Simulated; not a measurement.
# La2Co2O3Se2, a composed functional: a self-consistent calculation at fixed positions

Program: an electronic-structure code (development build), plane waves with its own PAW datasets. The cell is a slab in vacuum. It was generated, and needn't be a real material.

## Input

Lengths are in Å, energies in eV and positions fractional. Keys for the starting density, mixing and convergence are left out.

```yaml
crystal:
  lattice:
    - [3.972132, 0.0, 0.0]
    - [2.151398, 9.680188, 0.0]
    - [0.0, 0.0, 20.30876829]
  atoms:
    - { symbol: La, position: [0.627173, 0.705498, 0.56774082] }
    - { symbol: La, position: [0.291722, 0.410142, 0.50107562] }
    - { symbol: Co, position: [0.491015, 0.011977, 0.43967323], spin: -3.0 }
    - { symbol: Co, position: [0.965076, 0.056671, 0.53485742], spin: 3.0 }
    - { symbol: O, position: [0.717977, 0.534798, 0.48461116] }
    - { symbol: O, position: [0.194885, 0.578539, 0.58146157] }
    - { symbol: O, position: [0.464129, 0.060755, 0.53489771] }
    - { symbol: Se, position: [0.077482, 0.83582, 0.45691073] }
    - { symbol: Se, position: [0.893198, 0.198893, 0.41853843] }
kpoints:
  mp_grid: { grid: [5, 2, 1], shift: [0.0, 0.0, 0.0] }
magnetization:
  spin_polarized: true
scf:
  occupations: { method: gaussian, width: 0.2714 }
hamiltonian:
  pseudopotentials: { kind: paw }
  xc: { exchange: { b88: 0.78, rpbe: 0.22 }, correlation: pbe }
efield:
  axis: 3
  dipole_correction: true
basis:
  ecutwfc: 420
```

## Result

- Free energy: -35478.9996 eV per cell, -3942.1111 eV per atom (its zero depends on the PAW datasets)
- Energy extrapolated to zero smearing: -35478.9109 eV per cell
- Valence electrons: 106
- k-points at the start of the run: 6
- Spin: collinear
- Total spin moment of the cell: about 0.3 μB

Electrons near each atom are the smooth valence density's integral over a sphere (radii in Å: La 1.40, Co 1.39, O 0.95, Se 1.40). The spheres may overlap, only waves up to 11 Å⁻¹ are summed, and the values aren't ionic charges. The spin moments are the program's own, from other spheres that don't overlap.

| Atom | Electrons | Spin moment, μB |
|---|---|---|
| La 1 | 8.23 | -0.01 |
| La 2 | 8.23 | 0.00 |
| Co 3 | 16.21 | -1.95 |
| Co 4 | 16.37 | 1.99 |
| O 5 | 5.63 | 0.00 |
| O 6 | 5.66 | 0.00 |
| O 7 | 5.58 | 0.11 |
| Se 8 | 14.97 | 0.07 |
| Se 9 | 14.93 | 0.09 |

Long-wave Fourier components of the smooth valence density, as its integral over the cell times exp(-iG·r), in electrons:

| h k l | d, Å | Re | Im |
|---|---|---|---|
| 0 0 1 | 20.309 | -98.6 | -6.58 |
| 0 0 2 | 10.154 | 78.7 | 11.6 |
| 0 1 0 | 9.680 | 28.0 | -2.36 |
| 0 1 1 | 8.738 | -33.6 | -7.23 |
| 0 1 -1 | 8.738 | -19.1 | 10.9 |
| 0 1 2 | 7.007 | 32.9 | 14.9 |
| 0 1 -2 | 7.007 | 10.2 | -16.0 |
| 0 0 3 | 6.770 | -51.4 | -14.0 |
| 0 1 3 | 5.548 | -25.0 | -18.2 |
| 0 1 -3 | 5.548 | -3.85 | 16.2 |
| 0 0 4 | 5.077 | 23.3 | 13.3 |
| 0 2 0 | 4.840 | 17.6 | -16.4 |
| 0 2 1 | 4.708 | -13.0 | 18.1 |
| 0 2 -1 | 4.708 | -22.8 | 10.6 |

This state isn't known to be the ground state.
